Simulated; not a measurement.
# CONH5, a composed functional: a self-consistent calculation at fixed positions

Program: an electronic-structure code (development build), plane waves with its own PAW datasets. The system is an isolated atom, molecule or cluster in a periodic box.

## Input

Lengths are in Å, energies in eV and positions fractional. Keys for the starting density, mixing and convergence are left out.

```yaml
crystal:
  lattice:
    - [10.301127, 0.0, 0.0]
    - [0.0, 11.345337, 0.0]
    - [0.0, 0.0, 11.096463]
  atoms:
    - { symbol: C, position: [0.482279537, 0.45484049, 0.433251334], spin: 0.3333 }
    - { symbol: O, position: [0.503317367, 0.488267169, 0.55601805], spin: 0.3333 }
    - { symbol: "N", position: [0.513386416, 0.609655029, 0.558349693], spin: 0.3333 }
    - { symbol: H, position: [0.564305526, 0.484884922, 0.379647778] }
    - { symbol: H, position: [0.395651662, 0.49678767, 0.399578464] }
    - { symbol: H, position: [0.473203543, 0.361763952, 0.425612519] }
    - { symbol: H, position: [0.451001519, 0.638236048, 0.620352222] }
    - { symbol: H, position: [0.604348338, 0.625673708, 0.589656121] }
kpoints:
  mp_grid: { grid: [1, 1, 1], shift: [0.0, 0.0, 0.0] }
magnetization:
  spin_polarized: true
scf:
  occupations: { method: fermi_dirac }
hamiltonian:
  pseudopotentials: { kind: paw }
  xc: { exchange: r2scan, correlation: pbesol }
basis:
  ecutwfc: 500
total_charge: 1
```

## Result

- Free energy: -1279.6038 eV per cell, -159.9505 eV per atom (its zero depends on the PAW datasets)
- Energy extrapolated to zero smearing: -1279.5876 eV per cell
- Valence electrons: 19
- k-points at the start of the run: 1
- Spin: collinear
- Total spin moment of the cell: about 1.0 μB

Electrons near each atom are the smooth valence density's integral over a sphere (radii in Å: C 1.06, O 0.95, N 1.02, H 0.66). The spheres may overlap, only waves up to 11 Å⁻¹ are summed, and the values aren't ionic charges. The spin moments are the program's own, from other spheres that don't overlap.

| Atom | Electrons | Spin moment, μB |
|---|---|---|
| C 1 | 4.77 | 0.01 |
| O 2 | 5.88 | 0.24 |
| N 3 | 5.44 | 0.15 |
| H 4 | 0.88 | 0.01 |
| H 5 | 0.88 | 0.02 |
| H 6 | 0.91 | 0.00 |
| H 7 | 0.99 | 0.00 |
| H 8 | 0.93 | 0.02 |

Long-wave Fourier components of the smooth valence density, as its integral over the cell times exp(-iG·r), in electrons:

| h k l | d, Å | Re | Im |
|---|---|---|---|
| 0 1 0 | 11.345 | -16.4 | 1.84 |
| 0 0 1 | 11.097 | -16.6 | 1.55 |
| 1 0 0 | 10.301 | -17.9 | -0.01 |
| 0 1 1 | 7.933 | 12.2 | -2.67 |
| 0 1 -1 | 7.933 | 16.7 | -0.54 |
| 1 1 0 | 7.627 | 14.9 | -1.61 |
| 1 -1 0 | 7.627 | 16.1 | 1.79 |
| 1 0 1 | 7.550 | 15.2 | -1.59 |
| 1 0 -1 | 7.550 | 16.3 | 1.57 |
| 1 1 1 | 6.285 | -10.5 | 2.49 |
| 1 1 -1 | 6.285 | -15.7 | 0.34 |
| 1 -1 1 | 6.285 | -15.8 | -0.36 |
| 1 -1 -1 | 6.285 | -12.5 | -2.74 |
| 0 2 0 | 5.673 | 10.5 | -2.00 |

This state isn't known to be the ground state.
